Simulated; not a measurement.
# Co3Ru, r2SCAN: a self-consistent calculation at fixed positions

Program: an electronic-structure code (development build), plane waves with its own PAW datasets. The cell is a known structure type with other elements put in, then strained and with its atoms displaced. It was generated, and needn't be a real material.

## Input

Lengths are in Å, energies in eV and positions fractional. Keys for the starting density, mixing and convergence are left out.

```yaml
crystal:
  lattice:
    - [-0.016542, 2.943288, 2.972585]
    - [2.886258, -0.000359, 2.956401]
    - [2.965637, 3.006482, -0.079737]
  atoms:
    - { symbol: Co, position: [0.20542, 0.278075, 0.190472] }
    - { symbol: Co, position: [0.744368, 0.726651, 0.718478] }
    - { symbol: Ru, position: [0.002651, 0.086352, 0.933839] }
    - { symbol: Co, position: [0.455196, 0.5293, 0.508079] }
kpoints:
  mp_grid: { grid: [5, 5, 5], shift: [0.0, 0.5, 0.0] }
magnetization:
  spin_polarized: false
scf:
  occupations: { method: gaussian, width: 0.0116 }
  lower_state_search: "off"
hamiltonian:
  pseudopotentials: { kind: paw }
  xc: r2scan
basis:
  ecutwfc: 500
```

## Result

- Free energy: -21281.3328 eV per cell, -5320.3332 eV per atom (its zero depends on the PAW datasets)
- Energy extrapolated to zero smearing: -21281.3324 eV per cell
- Valence electrons: 67
- k-points at the start of the run: 63
- Spin: not polarised

Electrons near each atom are the smooth valence density's integral over a sphere (radii in Å: Co 1.39, Ru 1.40). The spheres may overlap, only waves up to 11 Å⁻¹ are summed, and the values aren't ionic charges.

| Atom | Electrons |
|---|---|
| Co 1 | 16.90 |
| Co 2 | 16.96 |
| Ru 3 | 15.29 |
| Co 4 | 16.69 |

Long-wave Fourier components of the smooth valence density, as its integral over the cell times exp(-iG·r), in electrons:

| h k l | d, Å | Re | Im |
|---|---|---|---|
| 0 0 1 | 3.516 | -1.27 | 5.80 |
| 1 0 0 | 3.418 | 1.06 | -3.40 |
| 1 1 1 | 3.393 | -4.00 | -2.70 |
| 0 1 0 | 3.392 | -8.33 | -3.00 |
| 1 1 0 | 3.003 | -4.26 | -7.52 |
| 1 0 1 | 2.974 | -1.16 | -3.98 |
| 0 1 1 | 2.933 | -2.49 | -10.8 |
| 0 1 -1 | 2.135 | 32.3 | -12.3 |
| 1 0 -1 | 2.132 | 35.2 | -1.93 |
| 1 1 2 | 2.110 | 30.9 | 14.6 |
| 2 1 1 | 2.091 | 31.7 | 13.0 |
| 1 -1 0 | 2.067 | 32.6 | 10.7 |
| 1 2 1 | 2.065 | 32.2 | 2.69 |
| 1 1 -1 | 1.836 | -8.27 | -5.07 |

This state isn't known to be the ground state.
